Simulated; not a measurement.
# Ge2Ru2Yb, PBEsol: a self-consistent calculation at fixed positions

Program: an electronic-structure code (development build), plane waves with its own PAW datasets. The cell is strained, with displaced atoms. It was generated, and needn't be a real material.

## Input

Lengths are in Å, energies in eV and positions fractional. Keys for the starting density, mixing and convergence are left out.

```yaml
crystal:
  lattice:
    - [-0.043891, 4.431098, 0.004611]
    - [4.227689, -0.043891, 0.069532]
    - [2.011142, 2.188248, -4.754305]
  atoms:
    - { symbol: Ge, position: [0.353924, 0.351762, 0.254045] }
    - { symbol: Ge, position: [0.574978, 0.490285, 0.839604] }
    - { symbol: Ru, position: [0.847898, 0.272767, 0.512604] }
    - { symbol: Ru, position: [0.249196, 0.72438, 0.46825] }
    - { symbol: Yb, position: [0.970618, 0.981108, 0.006638] }
kpoints:
  mp_grid: { grid: [5, 5, 4], shift: [0.0, 0.5, 0.5] }
magnetization:
  spin_polarized: false
scf:
  occupations: { method: gaussian, width: 0.0202 }
  lower_state_search: "off"
hamiltonian:
  pseudopotentials: { kind: paw }
  xc: pbesol
basis:
  ecutwfc: 420
```

## Result

- Free energy: -33814.0607 eV per cell, -6762.8121 eV per atom (its zero depends on the PAW datasets)
- Energy extrapolated to zero smearing: -33814.0602 eV per cell
- Valence electrons: 84
- k-points at the start of the run: 50
- Spin: not polarised

Electrons near each atom are the smooth valence density's integral over a sphere (radii in Å: Ge 1.40, Ru 1.40, Yb 1.40). The spheres may overlap, only waves up to 11 Å⁻¹ are summed, and the values aren't ionic charges.

| Atom | Electrons |
|---|---|
| Ge 1 | 14.39 |
| Ge 2 | 13.63 |
| Ru 3 | 15.57 |
| Ru 4 | 15.32 |
| Yb 5 | 22.07 |

Long-wave Fourier components of the smooth valence density, as its integral over the cell times exp(-iG·r), in electrons:

| h k l | d, Å | Re | Im |
|---|---|---|---|
| 0 0 1 | 4.789 | 0.45 | -4.24 |
| 1 0 0 | 4.025 | 8.92 | -2.50 |
| 1 0 1 | 4.017 | -9.65 | 6.56 |
| 0 1 0 | 3.914 | -2.53 | -7.35 |
| 0 1 1 | 3.819 | 11.4 | -0.94 |
| 1 -1 0 | 3.089 | 16.3 | 2.11 |
| 1 1 1 | 3.027 | 17.8 | 16.0 |
| 1 -1 1 | 2.623 | 38.2 | -8.54 |
| 1 0 -1 | 2.594 | 18.2 | 7.96 |
| 0 1 -1 | 2.589 | 16.9 | 4.40 |
| 1 1 0 | 2.589 | 34.0 | 5.06 |
| 1 0 2 | 2.587 | 29.4 | -2.24 |
| 1 -1 -1 | 2.570 | 30.2 | -4.38 |
| 1 1 2 | 2.530 | 27.6 | 1.28 |

This state isn't known to be the ground state.
